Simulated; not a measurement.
# Cu4SnGa, PBE: a self-consistent calculation at fixed positions

Program: an electronic-structure code (development build), plane waves with its own PAW datasets. The cell is disordered. It was generated, and needn't be a real material.

## Input

Lengths are in Å, energies in eV and positions fractional. Keys for the starting density, mixing and convergence are left out.

```yaml
crystal:
  lattice:
    - [4.360193, 0.208, -0.425812]
    - [0.497634, 4.835429, -0.017598]
    - [-0.358023, 0.221331, 4.838779]
  atoms:
    - { symbol: Cu, position: [0.105826, 0.761716, 0.774884] }
    - { symbol: Cu, position: [0.320167, 0.236986, 0.690296] }
    - { symbol: Cu, position: [0.642782, 0.856718, 0.051021] }
    - { symbol: Cu, position: [0.389574, 0.446469, 0.219418] }
    - { symbol: Sn, position: [0.854762, 0.339668, 0.952848] }
    - { symbol: Ga, position: [0.171862, 0.941333, 0.2931] }
kpoints:
  mp_grid: { grid: [4, 4, 4], shift: [0.0, 0.5, 0.5] }
magnetization:
  spin_polarized: false
scf:
  occupations: { method: fermi_dirac }
  lower_state_search: "off"
hamiltonian:
  pseudopotentials: { kind: paw }
  xc: pbe
basis:
  ecutwfc: 420
```

## Result

- Free energy: -36306.4032 eV per cell, -6051.0672 eV per atom (its zero depends on the PAW datasets)
- Energy extrapolated to zero smearing: -36306.3662 eV per cell
- Valence electrons: 103
- k-points at the start of the run: 32
- Spin: not polarised

Electrons near each atom are the smooth valence density's integral over a sphere (radii in Å: Cu 1.40, Sn 1.40, Ga 1.40). The spheres may overlap, only waves up to 11 Å⁻¹ are summed, and the values aren't ionic charges.

| Atom | Electrons |
|---|---|
| Cu 1 | 18.55 |
| Cu 2 | 18.63 |
| Cu 3 | 18.67 |
| Cu 4 | 18.61 |
| Sn 5 | 12.52 |
| Ga 6 | 12.25 |

Long-wave Fourier components of the smooth valence density, as its integral over the cell times exp(-iG·r), in electrons:

| h k l | d, Å | Re | Im |
|---|---|---|---|
| 0 1 0 | 4.798 | 1.58 | 2.41 |
| 0 0 1 | 4.779 | 23.2 | 3.12 |
| 1 0 0 | 4.270 | -5.67 | -23.9 |
| 1 0 -1 | 3.503 | -9.12 | 4.68 |
| 0 1 1 | 3.494 | 2.49 | 13.6 |
| 1 1 0 | 3.472 | -1.04 | 15.1 |
| 0 1 -1 | 3.288 | -4.40 | 6.76 |
| 1 -1 0 | 2.966 | 14.3 | -8.20 |
| 1 1 -1 | 2.951 | 1.59 | 8.00 |
| 1 0 1 | 2.939 | 2.87 | 37.0 |
| 1 -1 -1 | 2.722 | -26.0 | 30.8 |
| 1 1 1 | 2.686 | -11.2 | -14.0 |
| 0 2 0 | 2.399 | -15.3 | 31.5 |
| 0 0 2 | 2.390 | -24.5 | -9.68 |

This state isn't known to be the ground state.
